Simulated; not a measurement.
# BaHGeGa, r2SCAN: a self-consistent calculation at fixed positions

Program: an electronic-structure code (development build), plane waves with its own PAW datasets. The cell is a known structure type with other elements put in, then strained and with its atoms displaced. It was generated, and needn't be a real material.

## Input

Lengths are in Å, energies in eV and positions fractional. Keys for the starting density, mixing and convergence are left out.

```yaml
crystal:
  lattice:
    - [4.413289, -0.024273, -0.00331]
    - [-2.227666, 3.840805, -0.009106]
    - [-0.004056, -0.015224, 5.406387]
  atoms:
    - { symbol: Ba, position: [0.001725, 0.001777, 0.985943] }
    - { symbol: H, position: [0.687076, 0.375168, 0.869043] }
    - { symbol: Ge, position: [0.335248, 0.690694, 0.462075] }
    - { symbol: Ga, position: [0.655154, 0.351462, 0.53048] }
kpoints:
  mp_grid: { grid: [5, 5, 4], shift: [0.5, 0.5, 0.0] }
magnetization:
  spin_polarized: false
scf:
  occupations: { method: fermi_dirac, width: 0.0328 }
  lower_state_search: "off"
hamiltonian:
  pseudopotentials: { kind: paw }
  xc: r2scan
basis:
  ecutwfc: 500
```

## Result

- Free energy: -14075.9039 eV per cell, -3518.9760 eV per atom (its zero depends on the PAW datasets)
- Energy extrapolated to zero smearing: -14075.9039 eV per cell
- Valence electrons: 38
- k-points at the start of the run: 51
- Spin: not polarised

Electrons near each atom are the smooth valence density's integral over a sphere (radii in Å: Ba 1.40, H 0.66, Ge 1.40, Ga 1.40). The spheres may overlap, only waves up to 11 Å⁻¹ are summed, and the values aren't ionic charges.

| Atom | Electrons |
|---|---|
| Ba 1 | 7.35 |
| H 2 | 0.68 |
| Ge 3 | 12.97 |
| Ga 4 | 12.06 |

Long-wave Fourier components of the smooth valence density, as its integral over the cell times exp(-iG·r), in electrons:

| h k l | d, Å | Re | Im |
|---|---|---|---|
| 0 0 1 | 5.406 | -15.7 | 0.53 |
| 1 -1 0 | 3.842 | -5.62 | -1.70 |
| 0 1 0 | 3.828 | -5.82 | 1.46 |
| 1 0 0 | 3.805 | -6.81 | -0.33 |
| 1 -1 1 | 3.134 | 16.5 | 1.49 |
| 0 1 -1 | 3.133 | 8.19 | -1.84 |
| 1 -1 -1 | 3.129 | 8.34 | -0.49 |
| 1 0 -1 | 3.118 | 17.5 | 0.89 |
| 0 1 1 | 3.116 | 16.2 | -2.35 |
| 1 0 1 | 3.106 | 9.40 | 1.53 |
| 0 0 2 | 2.703 | 18.5 | 2.13 |
| 1 -2 0 | 2.220 | 16.7 | 4.70 |
| 0 1 -2 | 2.214 | 0.06 | 0.62 |
| 1 -1 2 | 2.212 | -9.91 | -2.31 |

This state isn't known to be the ground state.
